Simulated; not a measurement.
# PtCoO2, a composed functional: a self-consistent calculation at fixed positions

Program: an electronic-structure code (development build), plane waves with its own PAW datasets. The cell is a known structure type with other elements put in, at an estimated volume. It was generated, and needn't be a real material.

## Input

Lengths are in Å, energies in eV and positions fractional. Keys for the starting density, mixing and convergence are left out.

```yaml
crystal:
  lattice:
    - [1.4155, 2.451715, 0.0]
    - [-1.4155, 2.451715, 0.0]
    - [0.0, -1.634477, 5.93067]
  atoms:
    - { symbol: Pt, position: [0.0, 0.0, 0.0] }
    - { symbol: Co, position: [0.5, 0.5, 0.5] }
    - { symbol: O, position: [0.11215, 0.11215, 0.33645] }
    - { symbol: O, position: [0.88785, 0.88785, 0.66355] }
kpoints:
  mp_grid: { grid: [7, 7, 3], shift: [0.0, 0.0, 0.0] }
magnetization:
  spin_polarized: false
scf:
  occupations: { method: fermi_dirac }
  lower_state_search: "off"
hamiltonian:
  pseudopotentials: { kind: paw }
  xc: { exchange: b88, correlation: pbe }
basis:
  ecutwfc: 420
```

## Result

- Free energy: -18832.8158 eV per cell, -4708.2040 eV per atom (its zero depends on the PAW datasets)
- Energy extrapolated to zero smearing: -18832.7907 eV per cell
- Valence electrons: 47
- k-points at the start of the run: 44
- Spin: not polarised

Electrons near each atom are the smooth valence density's integral over a sphere (radii in Å: Pt 1.40, Co 1.39, O 0.95). The spheres may overlap, only waves up to 11 Å⁻¹ are summed, and the values aren't ionic charges.

| Atom | Electrons |
|---|---|
| Pt 1 | 17.15 |
| Co 2 | 18.04 |
| O 3 | 5.77 |
| O 4 | 5.77 |

Long-wave Fourier components of the smooth valence density, as its integral over the cell times exp(-iG·r), in electrons:

| h k l | d, Å | Re | Im |
|---|---|---|---|
| 0 0 1 | 5.931 | -5.59 | 0.00 |
| 0 0 2 | 2.965 | 19.2 | 0.00 |
| 0 1 0 | 2.429 | 3.06 | 0.00 |
| 1 0 0 | 2.429 | 3.06 | 0.00 |
| 1 1 -1 | 2.429 | 3.06 | 0.00 |
| 1 1 0 | 2.364 | 20.2 | 0.00 |
| 0 1 -1 | 2.364 | 20.2 | 0.00 |
| 1 0 -1 | 2.364 | 20.2 | 0.00 |
| 0 1 1 | 2.147 | 11.1 | 0.00 |
| 1 0 1 | 2.147 | 11.1 | 0.00 |
| 1 1 -2 | 2.147 | 11.1 | 0.00 |
| 0 1 -2 | 2.019 | -8.77 | 0.00 |
| 1 0 -2 | 2.019 | -8.77 | 0.00 |
| 1 1 1 | 2.019 | -8.77 | 0.00 |

This state isn't known to be the ground state.
